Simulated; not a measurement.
# Yb2Zn4, r2SCAN +U: a self-consistent calculation at fixed positions

Program: an electronic-structure code (development build), plane waves with its own PAW datasets. The cell is a known structure type with other elements put in, at an estimated volume. It was generated, and needn't be a real material.

## Input

Lengths are in Å, energies in eV and positions fractional. Keys for the starting density, mixing and convergence are left out.

```yaml
crystal:
  lattice:
    - [0.0, 3.720951, 3.720951]
    - [3.720951, 0.0, 3.720951]
    - [3.720951, 3.720951, 0.0]
  atoms:
    - { symbol: Yb, position: [0.0, 0.0, 0.0] }
    - { symbol: Yb, position: [0.25, 0.25, 0.25] }
    - { symbol: Zn, position: [0.625, 0.625, 0.625] }
    - { symbol: Zn, position: [0.125, 0.625, 0.625] }
    - { symbol: Zn, position: [0.625, 0.625, 0.125] }
    - { symbol: Zn, position: [0.625, 0.125, 0.625] }
kpoints:
  mp_grid: { grid: [4, 4, 4], shift: [0.0, 0.0, 0.0] }
magnetization:
  spin_polarized: false
scf:
  occupations: { method: fermi_dirac }
hamiltonian:
  pseudopotentials: { kind: paw }
  xc: r2scan
  hubbard: { projectors: atomic, sites: [{ species: Yb, l: f, u_eff: 4.55 }] }
basis:
  ecutwfc: 500
```

## Result

- Free energy: -40915.5282 eV per cell, -6819.2547 eV per atom (its zero depends on the PAW datasets)
- Energy extrapolated to zero smearing: -40915.4626 eV per cell
- Valence electrons: 96
- k-points at the start of the run: 8
- Spin: not polarised

Electrons near each atom are the smooth valence density's integral over a sphere (radii in Å: Yb 1.40, Zn 1.40). The spheres may overlap, only waves up to 11 Å⁻¹ are summed, and the values aren't ionic charges.

| Atom | Electrons |
|---|---|
| Yb 1 | 22.26 |
| Yb 2 | 22.26 |
| Zn 3 | 11.44 |
| Zn 4 | 11.44 |
| Zn 5 | 11.44 |
| Zn 6 | 11.44 |

Eigenvalues of the Hubbard occupation matrices (for one spin):

- Yb 1 4f: 0.99 0.99 0.99 0.99 0.99 0.99 1.00
- Yb 2 4f: 0.99 0.99 0.99 0.99 0.99 0.99 1.00

Long-wave Fourier components of the smooth valence density, as its integral over the cell times exp(-iG·r), in electrons:

| h k l | d, Å | Re | Im |
|---|---|---|---|
| 0 0 1 | 4.297 | 5.47 | -5.47 |
| 0 1 0 | 4.297 | 5.47 | -5.47 |
| 1 0 0 | 4.297 | 5.47 | -5.47 |
| 1 1 1 | 4.297 | 5.47 | 5.47 |
| 0 1 -1 | 2.631 | 30.3 | 0.00 |
| 1 0 -1 | 2.631 | 30.3 | 0.00 |
| 1 1 2 | 2.631 | 30.3 | 0.00 |
| 1 2 1 | 2.631 | 30.3 | 0.00 |
| 1 -1 0 | 2.631 | 30.3 | 0.00 |
| 2 1 1 | 2.631 | 30.3 | 0.00 |
| 0 1 2 | 2.244 | 23.3 | 23.3 |
| 0 2 1 | 2.244 | 23.3 | 23.3 |
| 1 0 2 | 2.244 | 23.3 | 23.3 |
| 1 1 -1 | 2.244 | 23.3 | -23.3 |

This state isn't known to be the ground state.
